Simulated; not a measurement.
# Cr2B8, PBE: a self-consistent calculation at fixed positions

Program: an electronic-structure code (development build), plane waves with its own PAW datasets. The cell is strained, with displaced atoms. It was generated, and needn't be a real material.

## Input

Lengths are in Å, energies in eV and positions fractional. Keys for the starting density, mixing and convergence are left out.

```yaml
crystal:
  lattice:
    - [-2.412287, 2.589609, 4.125381]
    - [2.426053, -2.704942, 1.456198]
    - [2.44188, 2.724612, -1.444804]
  atoms:
    - { symbol: Cr, position: [0.064762, 0.998148, 0.022723] }
    - { symbol: Cr, position: [0.496552, 0.471426, 0.997362] }
    - { symbol: B, position: [0.186998, 0.963365, 0.541712] }
    - { symbol: B, position: [0.67211, 0.522343, 0.541304] }
    - { symbol: B, position: [0.303509, 0.48774, 0.475947] }
    - { symbol: B, position: [0.828103, 0.012137, 0.442537] }
    - { symbol: B, position: [0.306038, 0.845441, 0.801259] }
    - { symbol: B, position: [0.844747, 0.365703, 0.86173] }
    - { symbol: B, position: [0.199956, 0.694971, 0.240423] }
    - { symbol: B, position: [0.693019, 0.198133, 0.142981] }
kpoints:
  mp_grid: { grid: [4, 5, 5], shift: [0.5, 0.5, 0.0] }
magnetization:
  spin_polarized: false
scf:
  occupations: { method: fermi_dirac }
  lower_state_search: "off"
hamiltonian:
  pseudopotentials: { kind: paw }
  xc: pbe
basis:
  ecutwfc: 420
```

## Result

- Free energy: -7999.0093 eV per cell, -799.9009 eV per atom (its zero depends on the PAW datasets)
- Energy extrapolated to zero smearing: -7998.9769 eV per cell
- Valence electrons: 52
- k-points at the start of the run: 50
- Spin: not polarised

Electrons near each atom are the smooth valence density's integral over a sphere (radii in Å: Cr 1.40, B 1.15). The spheres may overlap, only waves up to 11 Å⁻¹ are summed, and the values aren't ionic charges.

| Atom | Electrons |
|---|---|
| Cr 1 | 14.84 |
| Cr 2 | 14.69 |
| B 3 | 4.24 |
| B 4 | 3.21 |
| B 5 | 3.69 |
| B 6 | 3.13 |
| B 7 | 4.03 |
| B 8 | 3.40 |
| B 9 | 4.06 |
| B 10 | 3.60 |

Long-wave Fourier components of the smooth valence density, as its integral over the cell times exp(-iG·r), in electrons:

| h k l | d, Å | Re | Im |
|---|---|---|---|
| 1 0 0 | 4.869 | -0.46 | -5.59 |
| 0 0 1 | 3.621 | 17.1 | -1.42 |
| 1 -1 0 | 3.591 | 15.6 | -6.70 |
| 0 1 0 | 3.501 | 0.00 | -1.18 |
| 1 0 -1 | 3.499 | -0.73 | -0.97 |
| 0 1 -1 | 3.070 | 0.18 | -1.49 |
| 1 -1 1 | 2.684 | 13.8 | -6.09 |
| 1 0 1 | 2.538 | -0.91 | -3.64 |
| 1 1 -1 | 2.518 | 11.6 | -0.35 |
| 2 -1 0 | 2.517 | -3.27 | -4.34 |
| 2 0 0 | 2.434 | 8.27 | -5.40 |
| 1 -1 -1 | 2.434 | 11.4 | -3.91 |
| 1 1 0 | 2.425 | 19.4 | -1.98 |
| 2 0 -1 | 2.415 | 17.3 | -4.68 |

This state isn't known to be the ground state.
